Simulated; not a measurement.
# F18Be9, a composed functional: a self-consistent calculation at fixed positions

Program: an electronic-structure code (development build), plane waves with its own PAW datasets. The cell is a slab in vacuum. It was generated, and needn't be a real material.

## Input

Lengths are in Å, energies in eV and positions fractional. Keys for the starting density, mixing and convergence are left out.

```yaml
crystal:
  lattice:
    - [5.187333, 0.0, 0.0]
    - [0.053611, -4.706555, 0.0]
    - [0.0, 0.0, 28.81062969]
  atoms:
    - { symbol: F, position: [0.216118, 0.154341, 0.37462738] }
    - { symbol: F, position: [0.209723, 0.628795, 0.51495443] }
    - { symbol: F, position: [0.200562, 0.117495, 0.65823695] }
    - { symbol: F, position: [0.539362, 0.8783, 0.42195271] }
    - { symbol: F, position: [0.516933, 0.359129, 0.56087311] }
    - { symbol: F, position: [0.517961, 0.838174, 0.70497] }
    - { symbol: F, position: [0.866381, 0.759645, 0.29503] }
    - { symbol: F, position: [0.86021, 0.254054, 0.43554971] }
    - { symbol: F, position: [0.86976, 0.746341, 0.58184658] }
    - { symbol: F, position: [0.779476, 0.372081, 0.3538045] }
    - { symbol: F, position: [0.760743, 0.865531, 0.49600764] }
    - { symbol: F, position: [0.775629, 0.344408, 0.63766393] }
    - { symbol: F, position: [0.444869, 0.76631, 0.33522788] }
    - { symbol: F, position: [0.434303, 0.230659, 0.47819996] }
    - { symbol: F, position: [0.448359, 0.724694, 0.6230027] }
    - { symbol: F, position: [0.122322, 0.665949, 0.39903248] }
    - { symbol: F, position: [0.10467, 0.148536, 0.54211225] }
    - { symbol: F, position: [0.105562, 0.621611, 0.68250156] }
    - { symbol: Be, position: [0.336433, 0.855576, 0.38370831] }
    - { symbol: Be, position: [0.323179, 0.340733, 0.52520981] }
    - { symbol: Be, position: [0.323267, 0.819807, 0.66622672] }
    - { symbol: Be, position: [0.658256, 0.564571, 0.31704415] }
    - { symbol: Be, position: [0.642611, 0.066652, 0.45891329] }
    - { symbol: Be, position: [0.651679, 0.519415, 0.59885166] }
    - { symbol: Be, position: [0.000451, 0.346988, 0.3901888] }
    - { symbol: Be, position: [0.987049, 0.842127, 0.53066392] }
    - { symbol: Be, position: [0.997449, 0.323299, 0.67266935] }
kpoints:
  mp_grid: { grid: [4, 4, 1], shift: [0.0, 0.0, 0.0] }
magnetization:
  spin_polarized: false
scf:
  occupations: { method: fermi_dirac }
  lower_state_search: "off"
hamiltonian:
  pseudopotentials: { kind: paw }
  xc: { exchange: r2scan, correlation: pbesol }
efield:
  axis: 3
  dipole_correction: true
basis:
  ecutwfc: 500
```

## Result

- Free energy: -15485.7691 eV per cell, -573.5470 eV per atom (its zero depends on the PAW datasets)
- Energy extrapolated to zero smearing: -15485.7691 eV per cell
- Valence electrons: 144
- k-points at the start of the run: 10
- Spin: not polarised

Electrons near each atom are the smooth valence density's integral over a sphere (radii in Å: F 0.96, Be 1.31). The spheres may overlap, only waves up to 11 Å⁻¹ are summed, and the values aren't ionic charges.

| Atom | Electrons |
|---|---|
| F 1 | 6.89 |
| F 2 | 6.88 |
| F 3 | 6.89 |
| F 4 | 6.90 |
| F 5 | 6.92 |
| F 6 | 6.80 |
| F 7 | 6.77 |
| F 8 | 6.86 |
| F 9 | 6.82 |
| F 10 | 6.87 |
| F 11 | 6.87 |
| F 12 | 6.88 |
| F 13 | 6.86 |
| F 14 | 6.91 |
| F 15 | 6.89 |
| F 16 | 6.87 |
| F 17 | 6.86 |
| F 18 | 6.87 |
| Be 19 | 6.06 |
| Be 20 | 6.71 |
| Be 21 | 6.49 |
| Be 22 | 4.61 |
| Be 23 | 6.62 |
| Be 24 | 5.52 |
| Be 25 | 5.44 |
| Be 26 | 4.84 |
| Be 27 | 4.94 |

Long-wave Fourier components of the smooth valence density, as its integral over the cell times exp(-iG·r), in electrons:

| h k l | d, Å | Re | Im |
|---|---|---|---|
| 0 0 1 | 28.811 | -104 | 3.54 |
| 0 0 2 | 14.405 | 23.4 | -1.72 |
| 0 0 3 | 9.604 | 27.0 | -3.49 |
| 0 0 4 | 7.203 | -20.6 | 4.78 |
| 0 0 5 | 5.762 | -8.15 | 1.41 |
| 1 0 0 | 5.187 | -2.16 | -1.46 |
| 1 0 1 | 5.105 | 9.55 | -1.78 |
| 1 0 -1 | 5.105 | -6.16 | 5.26 |
| 1 0 2 | 4.880 | -4.81 | -0.25 |
| 1 0 -2 | 4.880 | 2.80 | -1.73 |
| 0 0 6 | 4.802 | 17.8 | -10.2 |
| 0 1 0 | 4.707 | -0.05 | 13.2 |
| 0 1 1 | 4.645 | -0.51 | -4.18 |
| 0 1 -1 | 4.645 | -0.38 | -0.34 |

This state isn't known to be the ground state.
